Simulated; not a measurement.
# Pt2Hg2As2S6, a composed functional: a self-consistent calculation at fixed positions

Program: an electronic-structure code (development build), plane waves with its own PAW datasets. The cell is a known structure type with other elements put in, at an estimated volume, with no exact symmetry. It was generated, and needn't be a real material.

## Input

Lengths are in Å, energies in eV and positions fractional. Keys for the starting density, mixing and convergence are left out.

```yaml
crystal:
  lattice:
    - [-7.71003348, 0.01733468, 0.08000647]
    - [-1.42657637, -5.61342379, 2.8801287]
    - [-1.45187725, 5.66947914, 2.97345088]
  atoms:
    - { symbol: Pt, position: [0.756682, 0.995287, 0.041724] }
    - { symbol: Pt, position: [0.288649, 0.996104, 0.946591] }
    - { symbol: Hg, position: [0.198206, 0.682772, 0.331905] }
    - { symbol: Hg, position: [0.721391, 0.336937, 0.715479] }
    - { symbol: As, position: [0.690725, 0.696989, 0.372598] }
    - { symbol: As, position: [0.219172, 0.360725, 0.662211] }
    - { symbol: S, position: [0.568534, 0.451916, 0.457589] }
    - { symbol: S, position: [0.096562, 0.461014, 0.447119] }
    - { symbol: S, position: [0.024944, 0.178595, 0.741719] }
    - { symbol: S, position: [0.533011, 0.734448, 0.189199] }
    - { symbol: S, position: [0.573276, 0.029768, 0.766689] }
    - { symbol: S, position: [0.06829, 0.758418, 0.031239] }
kpoints:
  mp_grid: { grid: [3, 4, 4], shift: [0.5, 0.5, 0.0] }
magnetization:
  spin_polarized: false
scf:
  occupations: { method: fermi_dirac }
  lower_state_search: "off"
hamiltonian:
  pseudopotentials: { kind: paw }
  xc: { exchange: { b88: 0.37, pbe: 0.63 }, correlation: lyp }
basis:
  ecutwfc: 420
```

## Result

- Free energy: -67818.7192 eV per cell, -5651.5599 eV per atom (its zero depends on the PAW datasets)
- Energy extrapolated to zero smearing: -67818.6329 eV per cell
- Valence electrons: 142
- k-points at the start of the run: 24
- Spin: not polarised

Electrons near each atom are the smooth valence density's integral over a sphere (radii in Å: Pt 1.40, Hg 1.40, As 1.40, S 1.32). The spheres may overlap, only waves up to 11 Å⁻¹ are summed, and the values aren't ionic charges.

| Atom | Electrons |
|---|---|
| Pt 1 | 16.75 |
| Pt 2 | 16.75 |
| Hg 3 | 18.81 |
| Hg 4 | 18.65 |
| As 5 | 14.74 |
| As 6 | 14.37 |
| S 7 | 5.35 |
| S 8 | 5.70 |
| S 9 | 5.41 |
| S 10 | 5.68 |
| S 11 | 5.55 |
| S 12 | 5.39 |

Long-wave Fourier components of the smooth valence density, as its integral over the cell times exp(-iG·r), in electrons:

| h k l | d, Å | Re | Im |
|---|---|---|---|
| 1 0 0 | 6.883 | -3.32 | 0.09 |
| 0 1 -1 | 5.641 | -3.62 | -2.33 |
| 1 0 1 | 5.303 | -3.85 | 2.81 |
| 1 1 0 | 5.242 | 3.50 | 2.44 |
| 0 0 1 | 5.210 | -0.97 | 5.75 |
| 0 1 0 | 5.139 | -0.38 | 5.64 |
| 1 1 -1 | 4.370 | -9.76 | 1.41 |
| 1 -1 1 | 4.356 | 4.13 | -9.28 |
| 2 0 1 | 3.616 | -8.85 | 16.0 |
| 2 1 0 | 3.600 | 5.38 | 22.1 |
| 1 0 -1 | 3.528 | 1.40 | 2.47 |
| 1 -1 0 | 3.502 | -10.1 | 5.24 |
| 2 0 0 | 3.442 | -51.6 | -30.3 |
| 1 1 1 | 3.260 | 10.5 | -0.23 |

This state isn't known to be the ground state.
